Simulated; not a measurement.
# Ho2Fe4, PBE: a self-consistent calculation at fixed positions

Program: an electronic-structure code (development build), plane waves with its own PAW datasets. The cell is disordered. It was generated, and needn't be a real material.

## Input

Lengths are in Å, energies in eV and positions fractional. Keys for the starting density, mixing and convergence are left out.

```yaml
crystal:
  lattice:
    - [5.55728, 0.317893, 0.005529]
    - [0.193927, 5.139741, 0.257175]
    - [-0.079665, -0.584233, 3.888869]
  atoms:
    - { symbol: Ho, position: [0.843376, 0.419743, 0.856998] }
    - { symbol: Ho, position: [0.189297, 0.922647, 0.9325] }
    - { symbol: Fe, position: [0.355267, 0.400069, 0.865906] }
    - { symbol: Fe, position: [0.155321, 0.55312, 0.381772] }
    - { symbol: Fe, position: [0.515075, 0.189655, 0.341857] }
    - { symbol: Fe, position: [0.795346, 0.837261, 0.47171] }
kpoints:
  mp_grid: { grid: [3, 4, 5], shift: [0.0, 0.5, 0.5] }
magnetization:
  spin_polarized: false
scf:
  occupations: { method: fermi_dirac }
  lower_state_search: "off"
hamiltonian:
  pseudopotentials: { kind: paw }
  xc: pbe
basis:
  ecutwfc: 420
```

## Result

- Free energy: -40551.6748 eV per cell, -6758.6125 eV per atom (its zero depends on the PAW datasets)
- Energy extrapolated to zero smearing: -40550.9412 eV per cell
- Valence electrons: 106
- k-points at the start of the run: 30
- Spin: not polarised

Electrons near each atom are the smooth valence density's integral over a sphere (radii in Å: Ho 1.40, Fe 1.40). The spheres may overlap, only waves up to 11 Å⁻¹ are summed, and the values aren't ionic charges.

| Atom | Electrons |
|---|---|
| Ho 1 | 19.13 |
| Ho 2 | 19.11 |
| Fe 3 | 15.98 |
| Fe 4 | 15.91 |
| Fe 5 | 15.67 |
| Fe 6 | 15.51 |

Long-wave Fourier components of the smooth valence density, as its integral over the cell times exp(-iG·r), in electrons:

| h k l | d, Å | Re | Im |
|---|---|---|---|
| 1 0 0 | 5.540 | 5.69 | -9.83 |
| 0 1 0 | 5.102 | -12.0 | -4.99 |
| 1 1 0 | 3.939 | -4.56 | 21.7 |
| 0 0 1 | 3.913 | 3.46 | 6.62 |
| 1 -1 0 | 3.591 | -6.64 | -19.0 |
| 0 1 -1 | 3.262 | -6.03 | -0.77 |
| 1 0 -1 | 3.224 | 3.57 | -23.2 |
| 1 0 1 | 3.169 | 2.50 | -7.74 |
| 0 1 1 | 2.969 | 0.08 | -17.8 |
| 1 1 -1 | 2.908 | -3.28 | -40.1 |
| 2 0 0 | 2.770 | -19.4 | 7.22 |
| 1 -1 1 | 2.724 | 1.82 | -8.85 |
| 1 1 1 | 2.661 | 40.6 | -19.8 |
| 1 -1 -1 | 2.574 | -6.50 | -21.0 |

This state isn't known to be the ground state.
